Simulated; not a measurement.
# Al2LuSn2, r2SCAN: a self-consistent calculation at fixed positions

Program: an electronic-structure code (development build), plane waves with its own PAW datasets. The cell is a known structure type with other elements put in, then strained and with its atoms displaced. It was generated, and needn't be a real material.

## Input

Lengths are in Å, energies in eV and positions fractional. Keys for the starting density, mixing and convergence are left out.

```yaml
crystal:
  lattice:
    - [4.162398, 0.024248, 0.115259]
    - [-2.0602, 3.777639, -0.111282]
    - [0.183279, -0.098514, 6.940332]
  atoms:
    - { symbol: Al, position: [0.303776, 0.632383, 0.647853] }
    - { symbol: Al, position: [0.701454, 0.316491, 0.395199] }
    - { symbol: Lu, position: [0.906945, 0.921122, 0.984475] }
    - { symbol: Sn, position: [0.312669, 0.668766, 0.278205] }
    - { symbol: Sn, position: [0.588207, 0.317974, 0.811557] }
kpoints:
  mp_grid: { grid: [5, 5, 3], shift: [0.0, 0.5, 0.0] }
magnetization:
  spin_polarized: false
scf:
  occupations: { method: cold, width: 0.0205 }
  lower_state_search: "off"
hamiltonian:
  pseudopotentials: { kind: paw }
  xc: r2scan
basis:
  ecutwfc: 500
```

## Result

- Free energy: -27900.5266 eV per cell, -5580.1053 eV per atom (its zero depends on the PAW datasets)
- Energy extrapolated to zero smearing: -27900.5266 eV per cell
- Valence electrons: 59
- k-points at the start of the run: 38
- Spin: not polarised

Electrons near each atom are the smooth valence density's integral over a sphere (radii in Å: Al 1.40, Lu 1.40, Sn 1.40). The spheres may overlap, only waves up to 11 Å⁻¹ are summed, and the values aren't ionic charges.

| Atom | Electrons |
|---|---|
| Al 1 | 2.16 |
| Al 2 | 2.20 |
| Lu 3 | 23.06 |
| Sn 4 | 12.67 |
| Sn 5 | 12.75 |

Long-wave Fourier components of the smooth valence density, as its integral over the cell times exp(-iG·r), in electrons:

| h k l | d, Å | Re | Im |
|---|---|---|---|
| 0 0 1 | 6.930 | 22.2 | 1.94 |
| 0 1 0 | 3.788 | 7.02 | 8.69 |
| 1 0 0 | 3.664 | 3.44 | 6.72 |
| 1 -1 0 | 3.626 | 10.7 | -0.10 |
| 0 0 2 | 3.465 | 2.89 | 13.3 |
| 0 1 -1 | 3.365 | 2.26 | 2.14 |
| 1 -1 1 | 3.297 | 33.2 | 3.27 |
| 1 0 1 | 3.286 | 0.58 | 10.8 |
| 0 1 1 | 3.285 | 29.0 | 6.59 |
| 1 0 -1 | 3.195 | 25.0 | 14.9 |
| 1 -1 -1 | 3.135 | 4.84 | -8.79 |
| 0 1 -2 | 2.594 | 17.7 | 6.58 |
| 1 -1 2 | 2.585 | 23.0 | 1.86 |
| 1 0 2 | 2.562 | 17.2 | 9.34 |

This state isn't known to be the ground state.
